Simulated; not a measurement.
# MgLiGaAu, a composed functional: a self-consistent calculation at fixed positions

Program: an electronic-structure code (development build), plane waves with its own PAW datasets. The cell is a known structure type with other elements put in, at an estimated volume, with no exact symmetry. It was generated, and needn't be a real material.

## Input

Lengths are in Å, energies in eV and positions fractional. Keys for the starting density, mixing and convergence are left out.

```yaml
crystal:
  lattice:
    - [0.04126593, 3.11773472, 3.07382796]
    - [3.09951507, 0.05292719, 3.0621667]
    - [3.17508071, 3.18164011, -0.02263946]
  atoms:
    - { symbol: Mg, position: [0.543546, 0.46905, 0.520428] }
    - { symbol: Li, position: [0.810942, 0.800055, 0.691524] }
    - { symbol: Ga, position: [0.083527, 0.970151, 0.940301] }
    - { symbol: Au, position: [0.241639, 0.257463, 0.22993] }
kpoints:
  mp_grid: { grid: [5, 5, 5], shift: [0.5, 0.0, 0.0] }
magnetization:
  spin_polarized: false
scf:
  occupations: { method: fermi_dirac, width: 0.0424 }
  lower_state_search: "off"
hamiltonian:
  pseudopotentials: { kind: paw }
  xc: { exchange: { b88: 0.28, pbe: 0.72 }, correlation: pbe }
basis:
  ecutwfc: 420
```

## Result

- Free energy: -19077.0843 eV per cell, -4769.2711 eV per atom (its zero depends on the PAW datasets)
- Energy extrapolated to zero smearing: -19077.0824 eV per cell
- Valence electrons: 45
- k-points at the start of the run: 63
- Spin: not polarised

Electrons near each atom are the smooth valence density's integral over a sphere (radii in Å: Mg 1.40, Li 1.40, Ga 1.40, Au 1.40). The spheres may overlap, only waves up to 11 Å⁻¹ are summed, and the values aren't ionic charges.

| Atom | Electrons |
|---|---|
| Mg 1 | 9.24 |
| Li 2 | 3.03 |
| Ga 3 | 12.21 |
| Au 4 | 18.13 |

Long-wave Fourier components of the smooth valence density, as its integral over the cell times exp(-iG·r), in electrons:

| h k l | d, Å | Re | Im |
|---|---|---|---|
| 0 0 1 | 3.648 | 2.64 | -6.87 |
| 1 1 1 | 3.613 | -0.02 | 13.4 |
| 1 0 0 | 3.551 | 2.72 | -14.3 |
| 0 1 0 | 3.533 | 2.25 | -11.0 |
| 1 0 1 | 3.122 | 2.01 | -6.37 |
| 0 1 1 | 3.115 | 1.09 | 4.40 |
| 1 1 0 | 3.079 | 2.45 | -2.47 |
| 1 1 2 | 2.247 | 22.3 | 3.17 |
| 1 0 -1 | 2.202 | 19.8 | -8.33 |
| 0 1 -1 | 2.196 | 22.1 | -1.82 |
| 2 1 1 | 2.189 | 20.9 | -5.79 |
| 1 2 1 | 2.178 | 22.4 | 1.32 |
| 1 -1 0 | 2.165 | 20.3 | -6.83 |
| 1 0 2 | 1.903 | 0.23 | 9.03 |

This state isn't known to be the ground state.
